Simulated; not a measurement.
# Pb2CoTeO6, a composed functional: a self-consistent calculation at fixed positions

Program: an electronic-structure code (development build), plane waves with its own PAW datasets. The cell is a slab in vacuum. It was generated, and needn't be a real material.

## Input

Lengths are in Å, energies in eV and positions fractional. Keys for the starting density, mixing and convergence are left out.

```yaml
crystal:
  lattice:
    - [5.579719, 0.0, 0.0]
    - [2.810976, -4.911335, 0.0]
    - [0.0, 0.0, 16.821914]
  atoms:
    - { symbol: Pb, position: [0.496568, 0.435522, 0.22739] }
    - { symbol: Pb, position: [0.075265, 0.128804, 0.099245] }
    - { symbol: Co, position: [0.810291, 0.786415, 0.161424] }
    - { symbol: Te, position: [0.453694, 0.499605, 0.028107] }
    - { symbol: O, position: [0.638481, 0.177392, 0.096143] }
    - { symbol: O, position: [0.175496, 0.588038, 0.102418] }
    - { symbol: O, position: [0.992974, 0.436233, 0.225179] }
    - { symbol: O, position: [0.478606, 0.890603, 0.250122] }
    - { symbol: O, position: [0.034485, 0.97527, 0.22538] }
    - { symbol: O, position: [0.591384, 0.628201, 0.105257] }
kpoints:
  mp_grid: { grid: [4, 4, 1], shift: [0.0, 0.5, 0.0] }
magnetization:
  spin_polarized: false
scf:
  occupations: { method: fermi_dirac }
  lower_state_search: "off"
hamiltonian:
  pseudopotentials: { kind: paw }
  xc: { exchange: r2scan, correlation: pbesol }
basis:
  ecutwfc: 500
```

## Result

- Free energy: -39417.9453 eV per cell, -3941.7945 eV per atom (its zero depends on the PAW datasets)
- Energy extrapolated to zero smearing: -39417.8583 eV per cell
- Valence electrons: 97
- k-points at the start of the run: 8
- Spin: not polarised

Electrons near each atom are the smooth valence density's integral over a sphere (radii in Å: Pb 1.40, Co 1.39, Te 1.40, O 0.95). The spheres may overlap, only waves up to 11 Å⁻¹ are summed, and the values aren't ionic charges.

| Atom | Electrons |
|---|---|
| Pb 1 | 11.70 |
| Pb 2 | 11.87 |
| Co 3 | 16.39 |
| Te 4 | 14.80 |
| O 5 | 5.75 |
| O 6 | 5.78 |
| O 7 | 5.44 |
| O 8 | 5.35 |
| O 9 | 5.41 |
| O 10 | 5.82 |

Long-wave Fourier components of the smooth valence density, as its integral over the cell times exp(-iG·r), in electrons:

| h k l | d, Å | Re | Im |
|---|---|---|---|
| 0 0 1 | 16.822 | 53.3 | -67.0 |
| 0 0 2 | 8.411 | -13.6 | -55.3 |
| 0 0 3 | 5.607 | -22.2 | -8.86 |
| 0 1 0 | 4.911 | -12.8 | 6.62 |
| 1 1 0 | 4.861 | 12.6 | 4.59 |
| 1 0 0 | 4.843 | -7.64 | 5.70 |
| 0 1 1 | 4.715 | -3.24 | 5.60 |
| 0 1 -1 | 4.715 | -17.6 | -1.73 |
| 1 1 1 | 4.670 | 14.2 | 2.56 |
| 1 1 -1 | 4.670 | 9.58 | 5.87 |
| 1 0 1 | 4.654 | 2.11 | 1.84 |
| 1 0 -1 | 4.654 | -13.0 | 1.29 |
| 0 1 2 | 4.241 | -1.12 | -4.01 |
| 0 1 -2 | 4.241 | -13.3 | -9.66 |

This state isn't known to be the ground state.
